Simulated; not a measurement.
# Al3Si2La2, a composed functional: a self-consistent calculation at fixed positions

Program: an electronic-structure code (development build), plane waves with its own PAW datasets. The cell is a known structure type with other elements put in, then strained and with its atoms displaced. It was generated, and needn't be a real material.

## Input

Lengths are in Å, energies in eV and positions fractional. Keys for the starting density, mixing and convergence are left out.

```yaml
crystal:
  lattice:
    - [-0.000319, 4.005778, 0.000872]
    - [5.049563, -2.003291, -0.001296]
    - [1.263292, -0.0015, -6.427674]
  atoms:
    - { symbol: Al, position: [0.003674, 0.002041, 0.995754] }
    - { symbol: Al, position: [0.319006, 0.620862, 0.859473] }
    - { symbol: Al, position: [0.706857, 0.405599, 0.13712] }
    - { symbol: Si, position: [0.114621, 0.181153, 0.372619] }
    - { symbol: Si, position: [0.906774, 0.818946, 0.642831] }
    - { symbol: La, position: [0.606849, 0.246391, 0.683317] }
    - { symbol: La, position: [0.366992, 0.758912, 0.318546] }
kpoints:
  mp_grid: { grid: [5, 4, 3], shift: [0.0, 0.0, 0.5] }
magnetization:
  spin_polarized: false
scf:
  occupations: { method: fermi_dirac }
  lower_state_search: "off"
hamiltonian:
  pseudopotentials: { kind: paw }
  xc: { exchange: r2scan, correlation: pbesol }
basis:
  ecutwfc: 500
```

## Result

- Free energy: -15461.6790 eV per cell, -2208.8113 eV per atom (its zero depends on the PAW datasets)
- Energy extrapolated to zero smearing: -15461.6419 eV per cell
- Valence electrons: 39
- k-points at the start of the run: 31
- Spin: not polarised

Electrons near each atom are the smooth valence density's integral over a sphere (radii in Å: Al 1.40, Si 1.40, La 1.40). The spheres may overlap, only waves up to 11 Å⁻¹ are summed, and the values aren't ionic charges.

| Atom | Electrons |
|---|---|
| Al 1 | 2.15 |
| Al 2 | 2.24 |
| Al 3 | 2.17 |
| Si 4 | 3.74 |
| Si 5 | 3.79 |
| La 6 | 8.51 |
| La 7 | 8.48 |

Long-wave Fourier components of the smooth valence density, as its integral over the cell times exp(-iG·r), in electrons:

| h k l | d, Å | Re | Im |
|---|---|---|---|
| 0 0 1 | 6.428 | -6.27 | 0.33 |
| 0 1 0 | 4.955 | 1.81 | 0.18 |
| 0 1 1 | 4.351 | 6.18 | 0.17 |
| 1 -1 0 | 3.714 | -4.24 | -1.02 |
| 1 0 0 | 3.714 | -4.83 | -0.85 |
| 0 1 -1 | 3.602 | -7.62 | 0.16 |
| 1 -1 -1 | 3.322 | -4.47 | -0.31 |
| 1 0 1 | 3.321 | -4.43 | 0.05 |
| 0 0 2 | 3.214 | -5.84 | 0.13 |
| 1 0 -1 | 3.120 | 7.10 | 0.78 |
| 1 -1 1 | 3.119 | 6.74 | 0.81 |
| 0 1 2 | 2.971 | -4.15 | 0.03 |
| 1 -2 0 | 2.549 | 4.11 | 0.42 |
| 1 1 0 | 2.548 | 3.80 | 0.20 |

This state isn't known to be the ground state.
